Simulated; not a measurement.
# Al2V4O8, PBE: a self-consistent calculation at fixed positions

Program: an electronic-structure code (development build), plane waves with its own PAW datasets. The cell is strained, with displaced atoms. It was generated, and needn't be a real material.

## Input

Lengths are in Å, energies in eV and positions fractional. Keys for the starting density, mixing and convergence are left out.

```yaml
crystal:
  lattice:
    - [-0.007087, 4.073852, 4.106327]
    - [4.108649, -0.049987, 4.149227]
    - [4.100705, 4.108808, -0.042043]
  atoms:
    - { symbol: Al, position: [0.991374, 0.008604, 0.007849] }
    - { symbol: Al, position: [0.216772, 0.277143, 0.253569] }
    - { symbol: V, position: [0.643318, 0.611783, 0.621428] }
    - { symbol: V, position: [0.108414, 0.620202, 0.646908] }
    - { symbol: V, position: [0.651192, 0.604819, 0.126799] }
    - { symbol: V, position: [0.626585, 0.144401, 0.602679] }
    - { symbol: O, position: [0.37921, 0.360667, 0.390709] }
    - { symbol: O, position: [0.378635, 0.875084, 0.866218] }
    - { symbol: O, position: [0.361443, 0.394173, 0.862779] }
    - { symbol: O, position: [0.863657, 0.401161, 0.887209] }
    - { symbol: O, position: [0.854819, 0.40532, 0.36003] }
    - { symbol: O, position: [0.881578, 0.861453, 0.878658] }
    - { symbol: O, position: [0.383579, 0.86285, 0.381665] }
    - { symbol: O, position: [0.886839, 0.891878, 0.355439] }
kpoints:
  mp_grid: { grid: [4, 4, 4], shift: [0.0, 0.0, 0.0] }
magnetization:
  spin_polarized: true
scf:
  occupations: { method: fermi_dirac, width: 0.0112 }
hamiltonian:
  pseudopotentials: { kind: paw }
  xc: pbe
basis:
  ecutwfc: 420
```

## Result

- Free energy: -17275.7198 eV per cell, -1233.9800 eV per atom (its zero depends on the PAW datasets)
- Energy extrapolated to zero smearing: -17275.7181 eV per cell
- Valence electrons: 106
- k-points at the start of the run: 36
- Spin: collinear
- Total spin moment of the cell: about 0.3 μB

Electrons near each atom are the smooth valence density's integral over a sphere (radii in Å: Al 1.40, V 1.40, O 0.95). The spheres may overlap, only waves up to 11 Å⁻¹ are summed, and the values aren't ionic charges. The spin moments are the program's own, from other spheres that don't overlap.

| Atom | Electrons | Spin moment, μB |
|---|---|---|
| Al 1 | 4.04 | 0.00 |
| Al 2 | 3.59 | 0.00 |
| V 3 | 12.83 | -1.49 |
| V 4 | 13.04 | 1.45 |
| V 5 | 13.36 | -1.25 |
| V 6 | 12.81 | 1.52 |
| O 7 | 5.82 | 0.01 |
| O 8 | 5.75 | 0.00 |
| O 9 | 5.80 | 0.01 |
| O 10 | 5.91 | 0.00 |
| O 11 | 5.98 | -0.01 |
| O 12 | 5.82 | 0.00 |
| O 13 | 5.72 | 0.00 |
| O 14 | 5.84 | 0.01 |

Long-wave Fourier components of the smooth valence density, as the integral over the cell of the density times exp(-iG·r), in electrons:

| h k l | d, Å | Re | Im |
|---|---|---|---|
| 0 1 0 | 4.801 | -17.9 | 12.7 |
| 0 0 1 | 4.788 | -13.5 | 13.0 |
| 1 0 0 | 4.735 | -10.7 | 16.7 |
| 1 1 1 | 4.724 | -15.0 | -14.4 |
| 1 1 0 | 4.148 | -0.96 | -0.24 |
| 1 0 1 | 4.116 | 6.42 | -0.13 |
| 0 1 1 | 4.108 | -2.58 | 0.23 |
| 0 1 -1 | 2.952 | 0.99 | 4.50 |
| 1 2 1 | 2.919 | 0.94 | -0.03 |
| 1 0 -1 | 2.919 | 0.92 | -1.09 |
| 1 -1 0 | 2.913 | 0.41 | -7.20 |
| 1 1 2 | 2.902 | 0.40 | -0.24 |
| 2 1 1 | 2.892 | 0.56 | -2.68 |
| 1 2 0 | 2.513 | 14.1 | 10.8 |

This state isn't known to be the ground state.
